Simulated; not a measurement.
# Ba2Te8Be4, revPBE: a self-consistent calculation at fixed positions

Program: an electronic-structure code (development build), plane waves with its own PAW datasets. The cell is a slab in vacuum. It was generated, and needn't be a real material.

## Input

Lengths are in Å, energies in eV and positions fractional. Keys for the starting density, mixing and convergence are left out.

```yaml
crystal:
  lattice:
    - [10.536467, 0.0, 0.0]
    - [4.614206, 9.599637, 0.0]
    - [0.0, 0.0, 13.136395]
  atoms:
    - { symbol: Ba, position: [0.174135, 0.127536, 0.097322] }
    - { symbol: Ba, position: [0.676109, 0.647366, 0.113553] }
    - { symbol: Te, position: [0.763435, 0.907984, 0.196809] }
    - { symbol: Te, position: [0.143278, 0.68229, 0.316721] }
    - { symbol: Te, position: [0.453904, 0.234655, 0.201467] }
    - { symbol: Te, position: [0.002469, 0.543426, 0.093704] }
    - { symbol: Te, position: [0.796581, 0.302946, 0.167413] }
    - { symbol: Te, position: [0.389621, 0.566729, 0.018328] }
    - { symbol: Te, position: [0.35845, 0.877238, 0.265883] }
    - { symbol: Te, position: [0.038425, 0.899935, 0.036304] }
    - { symbol: Be, position: [0.521636, 0.006551, 0.265764] }
    - { symbol: Be, position: [0.01422, 0.513839, 0.270034] }
    - { symbol: Be, position: [0.644783, 0.158294, 0.1173] }
    - { symbol: Be, position: [0.1515, 0.642128, 0.117817] }
kpoints:
  mp_grid: { grid: [2, 2, 1], shift: [0.5, 0.5, 0.0] }
magnetization:
  spin_polarized: false
scf:
  occupations: { method: cold, width: 0.2113 }
  lower_state_search: "off"
hamiltonian:
  pseudopotentials: { kind: paw }
  xc: revpbe
basis:
  ecutwfc: 420
```

## Result

- Free energy: -68176.8530 eV per cell, -4869.7752 eV per atom (its zero depends on the PAW datasets)
- Energy extrapolated to zero smearing: -68176.8783 eV per cell
- Valence electrons: 156
- k-points at the start of the run: 2
- Spin: not polarised

Electrons near each atom are the smooth valence density's integral over a sphere (radii in Å: Ba 1.40, Te 1.40, Be 1.31). The spheres may overlap, only waves up to 11 Å⁻¹ are summed, and the values aren't ionic charges.

| Atom | Electrons |
|---|---|
| Ba 1 | 7.32 |
| Ba 2 | 7.36 |
| Te 3 | 14.07 |
| Te 4 | 13.93 |
| Te 5 | 14.25 |
| Te 6 | 14.28 |
| Te 7 | 14.03 |
| Te 8 | 13.95 |
| Te 9 | 14.05 |
| Te 10 | 13.96 |
| Be 11 | 1.59 |
| Be 12 | 1.35 |
| Be 13 | 1.71 |
| Be 14 | 1.70 |

Long-wave Fourier components of the smooth valence density, as its integral over the cell times exp(-iG·r), in electrons:

| h k l | d, Å | Re | Im |
|---|---|---|---|
| 0 0 1 | 13.136 | 69.7 | -104 |
| 0 1 0 | 9.600 | -1.67 | 23.1 |
| 1 0 0 | 9.496 | 9.17 | -11.8 |
| 1 1 0 | 8.967 | 13.2 | 18.9 |
| 0 1 1 | 7.751 | 0.36 | -4.54 |
| 0 1 -1 | 7.751 | -19.0 | 9.75 |
| 1 0 1 | 7.696 | 9.51 | 2.78 |
| 1 0 -1 | 7.696 | 11.8 | 3.15 |
| 1 1 1 | 7.406 | 23.2 | 6.92 |
| 1 1 -1 | 7.406 | -1.36 | 0.17 |
| 0 0 2 | 6.568 | -20.4 | -55.4 |
| 1 -1 0 | 5.639 | -19.5 | -12.7 |
| 0 1 2 | 5.421 | -35.8 | 10.7 |
| 0 1 -2 | 5.421 | -3.59 | 3.59 |

This state isn't known to be the ground state.
